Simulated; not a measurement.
# NiTe2, r2SCANh: a self-consistent calculation at fixed positions

Program: an electronic-structure code (development build), plane waves with its own PAW datasets. The cell matches entry 9009113 of the Crystallography Open Database, at 1.022 times its volume per atom.

## Input

Lengths are in Å, energies in eV and positions fractional. Keys for the starting density, mixing and convergence are left out.

```yaml
crystal:
  lattice:
    - [3.88884764, 0.0, 0.0]
    - [-1.94442382, 3.36783673, 0.0]
    - [0.0, 0.0, 5.33520485]
  atoms:
    - { symbol: Ni, position: [0.0, 0.0, 0.0], spin: 2.0 }
    - { symbol: Te, position: [0.33333, 0.66667, 0.25], spin: 0.0 }
    - { symbol: Te, position: [0.66667, 0.33333, 0.75], spin: 0.0 }
kpoints:
  mp_grid: { grid: [3, 3, 2], shift: [0, 0, 0] }
magnetization:
  spin_polarized: true
scf:
  occupations: { method: fermi_dirac }
hamiltonian:
  pseudopotentials: { kind: paw }
  xc: r2scanh
basis:
  ecutwfc: 500
```

## Result

The hybrid ran on the mesh above. Its free energy and density were then corrected to a 5×5×4 mesh, by adding the change that an r2SCAN run showed between the two meshes.

- Free energy: -19834.3267 eV per cell, -6611.4422 eV per atom (its zero depends on the PAW datasets)
- Valence electrons: 50
- Spin: collinear
- Total spin moment of the cell: about 0.1 μB

Electrons near each atom are the smooth valence density's integral over a sphere (radii in Å: Ni 1.38, Te 1.40). The spheres may overlap, only waves up to 11 Å⁻¹ are summed, and the values aren't ionic charges. The spin moments are the program's own, from other spheres that don't overlap.

| Atom | Electrons | Spin moment, μB |
|---|---|---|
| Ni 1 | 17.77 | 0.25 |
| Te 2 | 14.09 | -0.04 |
| Te 3 | 14.09 | -0.04 |

Long-wave Fourier components of the smooth valence density, as its integral over the cell times exp(-iG·r), in electrons:

| h k l | d, Å | Re | Im |
|---|---|---|---|
| 0 0 1 | 5.335 | 16.3 | 0.00 |
| 1 0 0 | 3.368 | 4.10 | 0.00 |
| 1 -1 0 | 3.368 | 4.10 | 0.00 |
| 0 1 0 | 3.368 | 4.10 | 0.00 |
| 0 1 1 | 2.848 | 28.7 | 0.00 |
| 0 1 -1 | 2.848 | -2.19 | 0.00 |
| 1 0 1 | 2.848 | -2.19 | 0.00 |
| 1 0 -1 | 2.848 | 28.7 | 0.00 |
| 1 -1 1 | 2.848 | 28.7 | 0.00 |
| 1 -1 -1 | 2.848 | -2.19 | 0.00 |
| 0 0 2 | 2.668 | -3.94 | 0.00 |
| 0 1 2 | 2.091 | 17.2 | 0.00 |
| 0 1 -2 | 2.091 | 17.2 | 0.00 |
| 1 0 2 | 2.091 | 17.2 | 0.00 |

This state isn't known to be the ground state.
